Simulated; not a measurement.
# O6Ti2La2, r2SCAN +U: a self-consistent calculation at fixed positions

Program: an electronic-structure code (development build), plane waves with its own PAW datasets. The cell matches entry 4124868 of the Crystallography Open Database, at 0.967 times its volume per atom.

## Input

Lengths are in Å, energies in eV and positions fractional. Keys for the starting density, mixing and convergence are left out.

```yaml
crystal:
  lattice:
    - [7.75357424, 0.0, 0.0]
    - [0.0, 3.87678712, 0.0]
    - [0.0, 0.0, 3.87678712]
  atoms:
    - { symbol: O, position: [0.25, 0.5, 0.0] }
    - { symbol: O, position: [0.75, 0.5, 0.0] }
    - { symbol: O, position: [0.0, 0.5, 0.5] }
    - { symbol: O, position: [0.5, 0.5, 0.5] }
    - { symbol: O, position: [0.25, 0.0, 0.5] }
    - { symbol: O, position: [0.75, 0.0, 0.5] }
    - { symbol: Ti, position: [0.25, 0.5, 0.5], spin: 1.0 }
    - { symbol: Ti, position: [0.75, 0.5, 0.5], spin: -1.0 }
    - { symbol: La, position: [0.0, 0.0, 0.0] }
    - { symbol: La, position: [0.5, 0.0, 0.0] }
kpoints:
  mp_grid: { grid: [3, 5, 5], shift: [0.5, 0.0, 0.0] }
magnetization:
  spin_polarized: true
scf:
  occupations: { method: fermi_dirac }
hamiltonian:
  pseudopotentials: { kind: paw }
  xc: r2scan
  hubbard:
    projectors: all-electron-ortho-atomic
    sites: [{ species: Ti, l: d, u_eff: 6.17 }]
basis:
  ecutwfc: 500
```

## Result

- Free energy: -20959.7539 eV per cell, -2095.9754 eV per atom (its zero depends on the PAW datasets)
- Energy extrapolated to zero smearing: -20959.7536 eV per cell
- Valence electrons: 82
- k-points at the start of the run: 38 (the crystal's symmetry wasn't imposed)
- Spin: collinear
- Total spin moment of the cell: about 0.0 μB

Electrons near each atom are the smooth valence density's integral over a sphere (radii in Å: O 0.95, Ti 1.40, La 1.40). The spheres may overlap, only waves up to 11 Å⁻¹ are summed, and the values aren't ionic charges. The spin moments are the program's own, from other spheres that don't overlap.

| Atom | Electrons | Spin moment, μB |
|---|---|---|
| O 1 | 5.86 | 0.00 |
| O 2 | 5.86 | 0.00 |
| O 3 | 5.85 | 0.00 |
| O 4 | 5.85 | 0.00 |
| O 5 | 5.86 | 0.00 |
| O 6 | 5.86 | 0.00 |
| Ti 7 | 12.31 | 0.67 |
| Ti 8 | 12.31 | -0.67 |
| La 9 | 8.10 | 0.00 |
| La 10 | 8.10 | 0.00 |

Long-wave Fourier components of the smooth valence density, as its integral over the cell times exp(-iG·r), in electrons:

| h k l | d, Å | Re | Im |
|---|---|---|---|
| 0 0 1 | 3.877 | -16.2 | 0.00 |
| 0 1 0 | 3.877 | -16.2 | 0.00 |
| 2 0 0 | 3.877 | -16.0 | 0.00 |
| 0 1 1 | 2.741 | 11.6 | 0.00 |
| 0 1 -1 | 2.741 | 11.6 | 0.00 |
| 2 0 1 | 2.741 | 11.6 | 0.00 |
| 2 0 -1 | 2.741 | 11.6 | 0.00 |
| 2 1 0 | 2.741 | 11.6 | 0.00 |
| 2 -1 0 | 2.741 | 11.6 | 0.00 |
| 1 1 1 | 2.584 | 0.00 | -0.19 |
| 1 1 -1 | 2.584 | 0.00 | 0.19 |
| 1 -1 1 | 2.584 | 0.00 | 0.19 |
| 1 -1 -1 | 2.584 | 0.00 | -0.19 |
| 2 1 1 | 2.238 | 14.5 | 0.00 |

This state isn't known to be the ground state.
